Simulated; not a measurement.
# Nd4Ir8, a composed functional: a self-consistent calculation at fixed positions

Program: an electronic-structure code (development build), plane waves with its own PAW datasets. The cell is a slab in vacuum. It was generated, and needn't be a real material.

## Input

Lengths are in Å, energies in eV and positions fractional. Keys for the starting density, mixing and convergence are left out.

```yaml
crystal:
  lattice:
    - [5.623511, 0.0, 0.0]
    - [2.57163, -4.683566, 0.0]
    - [0.0, 0.0, 24.16106057]
  atoms:
    - { symbol: Nd, position: [0.126225, 0.064029, 0.35180575] }
    - { symbol: Nd, position: [0.415366, 0.369711, 0.53538489] }
    - { symbol: Nd, position: [0.401788, 0.393946, 0.40354175] }
    - { symbol: Nd, position: [0.707162, 0.740338, 0.57957045] }
    - { symbol: Ir, position: [0.859441, 0.942761, 0.47015461] }
    - { symbol: Ir, position: [0.163775, 0.314366, 0.64819425] }
    - { symbol: Ir, position: [0.83893, 0.43553, 0.46801553] }
    - { symbol: Ir, position: [0.228612, 0.709326, 0.64612346] }
    - { symbol: Ir, position: [0.733155, 0.737527, 0.3724914] }
    - { symbol: Ir, position: [0.020773, 0.108866, 0.55621479] }
    - { symbol: Ir, position: [0.353132, 0.918301, 0.47220315] }
    - { symbol: Ir, position: [0.70843, 0.187869, 0.64797098] }
kpoints:
  mp_grid: { grid: [4, 4, 1], shift: [0.5, 0.0, 0.0] }
magnetization:
  spin_polarized: false
scf:
  occupations: { method: fermi_dirac }
  lower_state_search: "off"
hamiltonian:
  pseudopotentials: { kind: paw }
  xc: { exchange: rpw86, correlation: lda }
efield:
  axis: 3
  dipole_correction: true
  amplitude: 0.267
basis:
  ecutwfc: 420
```

## Result

- Free energy: -126651.7566 eV per cell, -10554.3130 eV per atom (its zero depends on the PAW datasets)
- Energy extrapolated to zero smearing: -126650.8842 eV per cell
- Valence electrons: 192
- k-points at the start of the run: 8
- Spin: not polarised

Electrons near each atom are the smooth valence density's integral over a sphere (radii in Å: Nd 1.40, Ir 1.40). The spheres may overlap, only waves up to 11 Å⁻¹ are summed, and the values aren't ionic charges.

| Atom | Electrons |
|---|---|
| Nd 1 | 11.58 |
| Nd 2 | 11.74 |
| Nd 3 | 11.68 |
| Nd 4 | 11.68 |
| Ir 5 | 16.10 |
| Ir 6 | 15.97 |
| Ir 7 | 16.10 |
| Ir 8 | 15.97 |
| Ir 9 | 15.81 |
| Ir 10 | 16.10 |
| Ir 11 | 16.04 |
| Ir 12 | 15.80 |

Long-wave Fourier components of the smooth valence density, as the integral over the cell of the density times exp(-iG·r), in electrons:

| h k l | d, Å | Re | Im |
|---|---|---|---|
| 0 0 1 | 24.161 | -153 | 15.4 |
| 0 0 2 | 12.081 | 63.9 | -15.1 |
| 0 0 3 | 8.054 | 12.1 | -1.62 |
| 0 0 4 | 6.040 | -32.9 | 20.5 |
| 1 0 0 | 4.929 | 12.5 | 2.97 |
| 0 0 5 | 4.832 | 5.02 | -26.0 |
| 1 0 1 | 4.830 | 0.94 | -1.85 |
| 1 0 -1 | 4.830 | -18.9 | -10.4 |
| 1 1 0 | 4.712 | 5.30 | -8.00 |
| 0 1 0 | 4.684 | 11.7 | -7.97 |
| 1 1 1 | 4.624 | -16.7 | 20.9 |
| 1 1 -1 | 4.624 | 8.36 | -3.30 |
| 0 1 1 | 4.598 | 2.90 | 0.33 |
| 0 1 -1 | 4.598 | -24.1 | 10.1 |

This state isn't known to be the ground state. Spin polarisation was switched off, and a magnetic state may lie much lower.
